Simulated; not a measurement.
# Hf6P6Ni4, a composed functional +U: a self-consistent calculation at fixed positions

Program: an electronic-structure code (development build), plane waves with its own PAW datasets. The cell is a known structure type with other elements put in, at an estimated volume. It was generated, and needn't be a real material.

## Input

Lengths are in Å, energies in eV and positions fractional. Keys for the starting density, mixing and convergence are left out.

```yaml
crystal:
  lattice:
    - [3.912949, 0.0, 0.0]
    - [1.956475, -5.036479, 0.0]
    - [0.0, 0.0, -13.281147]
  atoms:
    - { symbol: Hf, position: [0.1337, 0.7326, 0.75] }
    - { symbol: Hf, position: [0.8663, 0.2674, 0.25] }
    - { symbol: P, position: [0.8342, 0.3316, 0.75] }
    - { symbol: P, position: [0.1658, 0.6684, 0.25] }
    - { symbol: P, position: [0.109, 0.782, 0.9612] }
    - { symbol: P, position: [0.891, 0.218, 0.4612] }
    - { symbol: P, position: [0.891, 0.218, 0.0388] }
    - { symbol: P, position: [0.109, 0.782, 0.5388] }
    - { symbol: Ni, position: [0.7166, 0.5668, 0.9156] }
    - { symbol: Ni, position: [0.2834, 0.4332, 0.4156] }
    - { symbol: Ni, position: [0.2834, 0.4332, 0.0844] }
    - { symbol: Ni, position: [0.7166, 0.5668, 0.5844] }
    - { symbol: Hf, position: [0.4268, 0.1464, 0.8823] }
    - { symbol: Hf, position: [0.5732, 0.8536, 0.3823] }
    - { symbol: Hf, position: [0.5732, 0.8536, 0.1177] }
    - { symbol: Hf, position: [0.4268, 0.1464, 0.6177] }
kpoints:
  mp_grid: { grid: [5, 4, 2], shift: [0.0, 0.0, 0.0] }
magnetization:
  spin_polarized: false
scf:
  occupations: { method: gaussian, width: 0.0856 }
  lower_state_search: "off"
hamiltonian:
  pseudopotentials: { kind: paw }
  xc: { exchange: r2scan, correlation: pbesol }
  hubbard:
    projectors: all-electron-ortho-atomic
    sites: [{ species: Ni, l: d, u_eff: 3.17 }]
basis:
  ecutwfc: 500
```

## Result

- Free energy: -122447.4119 eV per cell, -7652.9632 eV per atom (its zero depends on the PAW datasets)
- Energy extrapolated to zero smearing: -122447.3988 eV per cell
- Valence electrons: 258
- k-points at the start of the run: 22
- Spin: not polarised

Electrons near each atom are the smooth valence density's integral over a sphere (radii in Å: Hf 1.40, P 1.39, Ni 1.38). The spheres may overlap, only waves up to 11 Å⁻¹ are summed, and the values aren't ionic charges.

| Atom | Electrons |
|---|---|
| Hf 1 | 23.81 |
| Hf 2 | 23.81 |
| P 3 | 4.78 |
| P 4 | 4.78 |
| P 5 | 4.89 |
| P 6 | 4.89 |
| P 7 | 4.89 |
| P 8 | 4.89 |
| Ni 9 | 18.00 |
| Ni 10 | 18.00 |
| Ni 11 | 18.00 |
| Ni 12 | 18.00 |
| Hf 13 | 23.83 |
| Hf 14 | 23.83 |
| Hf 15 | 23.83 |
| Hf 16 | 23.83 |

Eigenvalues of the Hubbard occupation matrices (for one spin):

- Ni 9 3d: 0.86 0.88 0.89 0.93 0.94
- Ni 10 3d: 0.86 0.88 0.89 0.93 0.94
- Ni 11 3d: 0.86 0.88 0.89 0.93 0.94
- Ni 12 3d: 0.86 0.88 0.89 0.93 0.94

Long-wave Fourier components of the smooth valence density, as its integral over the cell times exp(-iG·r), in electrons:

| h k l | d, Å | Re | Im |
|---|---|---|---|
| 0 0 2 | 6.641 | 0.67 | 0.00 |
| 0 1 0 | 5.037 | -11.1 | 0.00 |
| 0 1 1 | 4.709 | -7.27 | 0.00 |
| 0 1 -1 | 4.709 | 7.27 | 0.00 |
| 0 1 2 | 4.013 | -13.8 | 0.00 |
| 0 1 -2 | 4.013 | -13.8 | 0.00 |
| 1 0 0 | 3.647 | -45.9 | 0.00 |
| 1 1 0 | 3.647 | -45.9 | 0.00 |
| 1 0 1 | 3.517 | 19.4 | 0.00 |
| 1 0 -1 | 3.517 | -19.4 | 0.00 |
| 1 1 1 | 3.517 | -19.4 | 0.00 |
| 1 1 -1 | 3.517 | 19.4 | 0.00 |
| 0 1 3 | 3.325 | 50.6 | 0.00 |
| 0 1 -3 | 3.325 | -50.6 | 0.00 |

This state isn't known to be the ground state.
